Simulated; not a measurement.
# N2Te2Be6, a composed functional: a self-consistent calculation at fixed positions

Program: an electronic-structure code (development build), plane waves with its own PAW datasets. The cell is a slab in vacuum. It was generated, and needn't be a real material.

## Input

Lengths are in Å, energies in eV and positions fractional. Keys for the starting density, mixing and convergence are left out.

```yaml
crystal:
  lattice:
    - [5.614787, 0.0, 0.0]
    - [2.629461, 4.730545, 0.0]
    - [0.0, 0.0, 20.69920952]
  atoms:
    - { symbol: "N", position: [0.656088, 0.73642, 0.5893563] }
    - { symbol: "N", position: [0.340393, 0.376113, 0.48077272] }
    - { symbol: Te, position: [0.684357, 0.698174, 0.4240789] }
    - { symbol: Te, position: [0.010455, 0.052461, 0.53190338] }
    - { symbol: Be, position: [0.152605, 0.658928, 0.4106437] }
    - { symbol: Be, position: [0.241398, 0.10721, 0.43739157] }
    - { symbol: Be, position: [0.54583, 0.086628, 0.54684983] }
    - { symbol: Be, position: [0.449028, 0.657197, 0.5161972] }
    - { symbol: Be, position: [0.694464, 0.198065, 0.42233713] }
    - { symbol: Be, position: [0.000228, 0.546848, 0.53243387] }
kpoints:
  mp_grid: { grid: [4, 4, 1], shift: [0.5, 0.5, 0.0] }
magnetization:
  spin_polarized: false
scf:
  occupations: { method: fermi_dirac }
  lower_state_search: "off"
hamiltonian:
  pseudopotentials: { kind: paw }
  xc: { exchange: rpbe, correlation: pbe }
efield:
  axis: 3
  dipole_correction: true
  amplitude: 0.141
basis:
  ecutwfc: 420
```

## Result

- Free energy: -15304.3571 eV per cell, -1530.4357 eV per atom (its zero depends on the PAW datasets)
- Energy extrapolated to zero smearing: -15304.2909 eV per cell
- Valence electrons: 54
- k-points at the start of the run: 8
- Spin: not polarised

Electrons near each atom are the smooth valence density's integral over a sphere (radii in Å: N 1.02, Te 1.40, Be 1.31). The spheres may overlap, only waves up to 11 Å⁻¹ are summed, and the values aren't ionic charges.

| Atom | Electrons |
|---|---|
| N 1 | 4.50 |
| N 2 | 4.78 |
| Te 3 | 14.27 |
| Te 4 | 14.26 |
| Be 5 | 1.49 |
| Be 6 | 1.77 |
| Be 7 | 1.79 |
| Be 8 | 1.97 |
| Be 9 | 1.43 |
| Be 10 | 1.70 |

Long-wave Fourier components of the smooth valence density, as its integral over the cell times exp(-iG·r), in electrons:

| h k l | d, Å | Re | Im |
|---|---|---|---|
| 0 0 1 | 20.699 | -49.4 | -3.55 |
| 0 0 2 | 10.350 | 37.2 | 5.46 |
| 0 0 3 | 6.900 | -21.6 | -4.96 |
| 0 0 4 | 5.175 | 7.17 | 2.42 |
| 1 0 0 | 4.908 | 2.12 | 9.92 |
| 1 0 1 | 4.775 | -0.25 | -4.74 |
| 1 0 -1 | 4.775 | -5.26 | -11.4 |
| 1 1 0 | 4.748 | -2.28 | -10.9 |
| 0 1 0 | 4.731 | 4.46 | 9.34 |
| 1 1 1 | 4.628 | 0.39 | 13.5 |
| 1 1 -1 | 4.628 | 1.63 | 5.51 |
| 0 1 1 | 4.612 | -1.42 | -3.29 |
| 0 1 -1 | 4.612 | -7.85 | -11.4 |
| 1 0 2 | 4.434 | -0.04 | -3.19 |

This state isn't known to be the ground state.
